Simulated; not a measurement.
# Cu2Si2Ce2, PBE: a self-consistent calculation at fixed positions

Program: an electronic-structure code (development build), plane waves with its own PAW datasets. The cell is a known structure type with other elements put in, at an estimated volume. It was generated, and needn't be a real material.

## Input

Lengths are in Å, energies in eV and positions fractional. Keys for the starting density, mixing and convergence are left out.

```yaml
crystal:
  lattice:
    - [4.32046381, 0.0, 0.0]
    - [-2.1602314, 3.74163412, 0.0]
    - [0.0, 0.0, 7.68117263]
  atoms:
    - { symbol: Cu, position: [0.3333, 0.6667, 0.25], spin: 1.0 }
    - { symbol: Cu, position: [0.6666, 0.3333, 0.75], spin: 1.0 }
    - { symbol: Si, position: [0.3333, 0.6667, 0.75] }
    - { symbol: Si, position: [0.6666, 0.3333, 0.25] }
    - { symbol: Ce, position: [0.0, 0.0, 0.0], spin: 1.0 }
    - { symbol: Ce, position: [0.0, 0.0, 0.5], spin: 1.0 }
kpoints:
  mp_grid: { grid: [5, 5, 3], shift: [0.0, 0.0, 0.0] }
magnetization:
  spin_polarized: true
scf:
  occupations: { method: fermi_dirac }
hamiltonian:
  pseudopotentials: { kind: paw }
  xc: pbe
basis:
  ecutwfc: 420
```

## Result

- Free energy: -27676.5701 eV per cell, -4612.7617 eV per atom (its zero depends on the PAW datasets)
- Energy extrapolated to zero smearing: -27676.3690 eV per cell
- Valence electrons: 70
- k-points at the start of the run: 18
- Spin: collinear
- Total spin moment of the cell: about 1.5 μB

Electrons near each atom are the smooth valence density's integral over a sphere (radii in Å: Cu 1.40, Si 1.40, Ce 1.40). The spheres may overlap, only waves up to 11 Å⁻¹ are summed, and the values aren't ionic charges. The spin moments are the program's own, from other spheres that don't overlap.

| Atom | Electrons | Spin moment, μB |
|---|---|---|
| Cu 1 | 18.59 | 0.01 |
| Cu 2 | 18.59 | 0.01 |
| Si 3 | 3.38 | -0.02 |
| Si 4 | 3.38 | -0.02 |
| Ce 5 | 9.35 | 0.66 |
| Ce 6 | 9.35 | 0.66 |

Long-wave Fourier components of the smooth valence density, as its integral over the cell times exp(-iG·r), in electrons:

| h k l | d, Å | Re | Im |
|---|---|---|---|
| 0 0 2 | 3.841 | -22.9 | 0.00 |
| 0 1 0 | 3.742 | -5.23 | 0.00 |
| 1 0 0 | 3.742 | -5.24 | -0.01 |
| 1 -1 0 | 3.742 | -5.24 | -0.01 |
| 0 1 1 | 3.364 | 23.9 | 0.00 |
| 0 1 -1 | 3.364 | -23.9 | 0.00 |
| 1 0 1 | 3.364 | -23.9 | -0.01 |
| 1 0 -1 | 3.364 | 23.9 | 0.01 |
| 1 -1 1 | 3.364 | 23.9 | 0.01 |
| 1 -1 -1 | 3.364 | -23.9 | -0.01 |
| 0 1 2 | 2.680 | 21.7 | 0.00 |
| 0 1 -2 | 2.680 | 21.7 | 0.00 |
| 1 0 2 | 2.680 | 21.8 | 0.00 |
| 1 0 -2 | 2.680 | 21.8 | 0.00 |

This state isn't known to be the ground state. An open f shell has many self-consistent states, and a run often ends in a higher one.
